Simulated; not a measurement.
# Bi2O2Br2, PBE0: a self-consistent calculation at fixed positions

Program: an electronic-structure code (development build), plane waves with its own PAW datasets. The cell matches entry 1010421 of the Crystallography Open Database, at 1.007 times its volume per atom.

## Input

Lengths are in Å, energies in eV and positions fractional. Keys for the starting density, mixing and convergence are left out.

```yaml
crystal:
  lattice:
    - [3.929268, 0.0, 0.0]
    - [0.0, 3.929268, 0.0]
    - [0.0, 0.0, 8.129175]
  atoms:
    - { symbol: Bi, position: [0.0, 0.5, 0.153] }
    - { symbol: Bi, position: [0.5, 0.0, 0.847] }
    - { symbol: O, position: [0.0, 0.0, 0.0] }
    - { symbol: O, position: [0.5, 0.5, 0.0] }
    - { symbol: Br, position: [0.0, 0.5, 0.65] }
    - { symbol: Br, position: [0.5, 0.0, 0.35] }
kpoints:
  mp_grid: { grid: [3, 3, 2], shift: [0, 0, 0] }
magnetization:
  spin_polarized: false
scf:
  occupations: { method: fermi_dirac }
hamiltonian:
  pseudopotentials: { kind: paw }
  xc: pbe0
basis:
  ecutwfc: 420
```

## Result

The hybrid ran on the mesh above. Its free energy and density were then corrected to a 5×5×3 mesh, by adding the change that a PBE run showed between the two meshes.

- Free energy: -31500.2774 eV per cell, -5250.0462 eV per atom (its zero depends on the PAW datasets)
- Valence electrons: 56
- k-points at the start of the run: 6
- Spin: not polarised

Electrons near each atom are the smooth valence density's integral over a sphere (radii in Å: Bi 1.40, O 0.95, Br 1.40). The spheres may overlap, only waves up to 11 Å⁻¹ are summed, and the values aren't ionic charges.

| Atom | Electrons |
|---|---|
| Bi 1 | 12.55 |
| Bi 2 | 12.55 |
| O 3 | 5.69 |
| O 4 | 5.69 |
| Br 5 | 6.09 |
| Br 6 | 6.09 |

Long-wave Fourier components of the smooth valence density, as its integral over the cell times exp(-iG·r), in electrons:

| h k l | d, Å | Re | Im |
|---|---|---|---|
| 0 0 1 | 8.129 | 19.5 | 0.00 |
| 0 0 2 | 4.065 | 0.67 | 0.00 |
| 0 1 1 | 3.538 | 0.00 | 8.81 |
| 0 1 -1 | 3.538 | 0.00 | -8.81 |
| 1 0 1 | 3.538 | 0.00 | -8.81 |
| 1 0 -1 | 3.538 | 0.00 | 8.81 |
| 0 1 2 | 2.825 | 0.00 | 18.6 |
| 0 1 -2 | 2.825 | 0.00 | -18.6 |
| 1 0 2 | 2.825 | 0.00 | -18.6 |
| 1 0 -2 | 2.825 | 0.00 | 18.6 |
| 1 1 0 | 2.778 | -10.7 | 0.00 |
| 1 -1 0 | 2.778 | -10.7 | 0.00 |
| 0 0 3 | 2.710 | -0.81 | 0.00 |
| 1 1 1 | 2.629 | 3.02 | 0.00 |

This state isn't known to be the ground state.
